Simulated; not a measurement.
# Br, Hartree-Fock: a self-consistent calculation at fixed positions

Program: an electronic-structure code (development build), plane waves with its own PAW datasets. The system is an isolated atom, molecule or cluster in a periodic box.

## Input

Lengths are in Å, energies in eV and positions fractional. Keys for the starting density, mixing and convergence are left out.

```yaml
crystal:
  lattice:
    - [11.581193, 0.0, 0.0]
    - [0.0, 11.042413, 0.0]
    - [0.0, 0.0, 11.462842]
  atoms:
    - { symbol: Br, position: [0.5, 0.5, 0.5], spin: 0.7 }
  symmetry: { detect: false, time_reversal: true }
kpoints:
  mp_grid: { grid: [1, 1, 1], shift: [0, 0, 0] }
magnetization:
  spin_polarized: true
scf:
  occupations: { method: gaussian, width: 0.0468 }
hamiltonian:
  pseudopotentials: { kind: paw }
  xc: hf
basis:
  ecutwfc: 420
```

## Result

- Free energy: -2743.4566 eV per cell, -2743.4566 eV per atom (its zero depends on the PAW datasets)
- Valence electrons: 7
- k-points at the start of the run: 1
- Spin: collinear
- Total spin moment of the cell: about 1.0 μB

Electrons near each atom are the smooth valence density's integral over a sphere (radii in Å: Br 1.40). The spheres may overlap, only waves up to 11 Å⁻¹ are summed, and the values aren't ionic charges. The spin moments are the program's own, from other spheres that don't overlap.

| Atom | Electrons | Spin moment, μB |
|---|---|---|
| Br 1 | 5.71 | 1.00 |

Long-wave Fourier components of the smooth valence density, as its integral over the cell times exp(-iG·r), in electrons:

| h k l | d, Å | Re | Im |
|---|---|---|---|
| 1 0 0 | 11.581 | -6.55 | 0.00 |
| 0 0 1 | 11.463 | -6.59 | 0.00 |
| 0 1 0 | 11.042 | -6.52 | 0.00 |
| 1 0 1 | 8.147 | 6.15 | 0.00 |
| 1 0 -1 | 8.147 | 6.17 | 0.00 |
| 1 1 0 | 7.992 | 6.11 | 0.00 |
| 1 -1 0 | 7.992 | 6.09 | 0.00 |
| 0 1 1 | 7.953 | 6.08 | 0.00 |
| 0 1 -1 | 7.953 | 6.21 | 0.00 |
| 1 1 1 | 6.556 | -5.69 | 0.00 |
| 1 1 -1 | 6.556 | -5.82 | 0.00 |
| 1 -1 1 | 6.556 | -5.79 | 0.00 |
| 1 -1 -1 | 6.556 | -5.69 | 0.00 |
| 2 0 0 | 5.791 | 5.36 | 0.00 |

A later search on this cell and these settings reached a state 32 meV per atom lower, so the state above isn't the ground state.
